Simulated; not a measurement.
# PdBr6Rb2, r2SCAN: a self-consistent calculation at fixed positions

Program: an electronic-structure code (development build), plane waves with its own PAW datasets. The cell is a known structure type with other elements put in, then strained and with its atoms displaced. It was generated, and needn't be a real material.

## Input

Lengths are in Å, energies in eV and positions fractional. Keys for the starting density, mixing and convergence are left out.

```yaml
crystal:
  lattice:
    - [-4.013391, 4.116993, 4.378042]
    - [4.160994, -4.009284, 4.41532]
    - [4.052673, 4.048566, -4.277395]
  atoms:
    - { symbol: Pd, position: [0.015866, 0.010319, 0.01253] }
    - { symbol: Br, position: [0.346473, 0.334637, 0.013791] }
    - { symbol: Br, position: [0.678485, 0.625877, 0.993839] }
    - { symbol: Rb, position: [0.748921, 0.253294, 0.49585] }
    - { symbol: Rb, position: [0.239243, 0.759017, 0.484884] }
    - { symbol: Br, position: [0.209847, 0.202854, 0.44847] }
    - { symbol: Br, position: [0.215452, 0.81154, 0.003367] }
    - { symbol: Br, position: [0.780985, 0.752798, 0.559268] }
    - { symbol: Br, position: [0.823868, 0.20292, 0.031421] }
kpoints:
  mp_grid: { grid: [3, 3, 3], shift: [0.5, 0.5, 0.0] }
magnetization:
  spin_polarized: false
scf:
  occupations: { method: fermi_dirac }
  lower_state_search: "off"
hamiltonian:
  pseudopotentials: { kind: paw }
  xc: r2scan
basis:
  ecutwfc: 500
```

## Result

- Free energy: -30307.6573 eV per cell, -3367.5175 eV per atom (its zero depends on the PAW datasets)
- Energy extrapolated to zero smearing: -30307.6085 eV per cell
- Valence electrons: 78
- k-points at the start of the run: 14
- Spin: not polarised

Electrons near each atom are the smooth valence density's integral over a sphere (radii in Å: Pd 1.40, Br 1.40, Rb 1.40). The spheres may overlap, only waves up to 11 Å⁻¹ are summed, and the values aren't ionic charges.

| Atom | Electrons |
|---|---|
| Pd 1 | 17.43 |
| Br 2 | 5.89 |
| Br 3 | 5.90 |
| Rb 4 | 7.44 |
| Rb 5 | 7.44 |
| Br 6 | 6.06 |
| Br 7 | 6.22 |
| Br 8 | 6.04 |
| Br 9 | 6.29 |

Long-wave Fourier components of the smooth valence density, as its integral over the cell times exp(-iG·r), in electrons:

| h k l | d, Å | Re | Im |
|---|---|---|---|
| 0 1 0 | 6.102 | 14.9 | -1.77 |
| 1 0 0 | 6.055 | 16.9 | -1.49 |
| 0 1 -1 | 5.910 | 15.7 | 0.04 |
| 1 0 -1 | 5.902 | 15.0 | -0.02 |
| 0 0 1 | 5.815 | 13.4 | -3.30 |
| 1 -1 0 | 5.763 | 15.0 | -4.36 |
| 1 1 -1 | 4.394 | 16.7 | 0.41 |
| 1 -1 -1 | 4.105 | 17.8 | -0.21 |
| 1 -1 1 | 4.082 | 19.1 | 0.32 |
| 1 1 0 | 3.577 | 20.6 | -4.73 |
| 0 2 -1 | 3.505 | 22.0 | -0.62 |
| 2 0 -1 | 3.484 | 19.7 | 0.50 |
| 0 1 1 | 3.446 | 6.44 | -3.01 |
| 1 1 -2 | 3.438 | 19.1 | -2.74 |

This state isn't known to be the ground state.
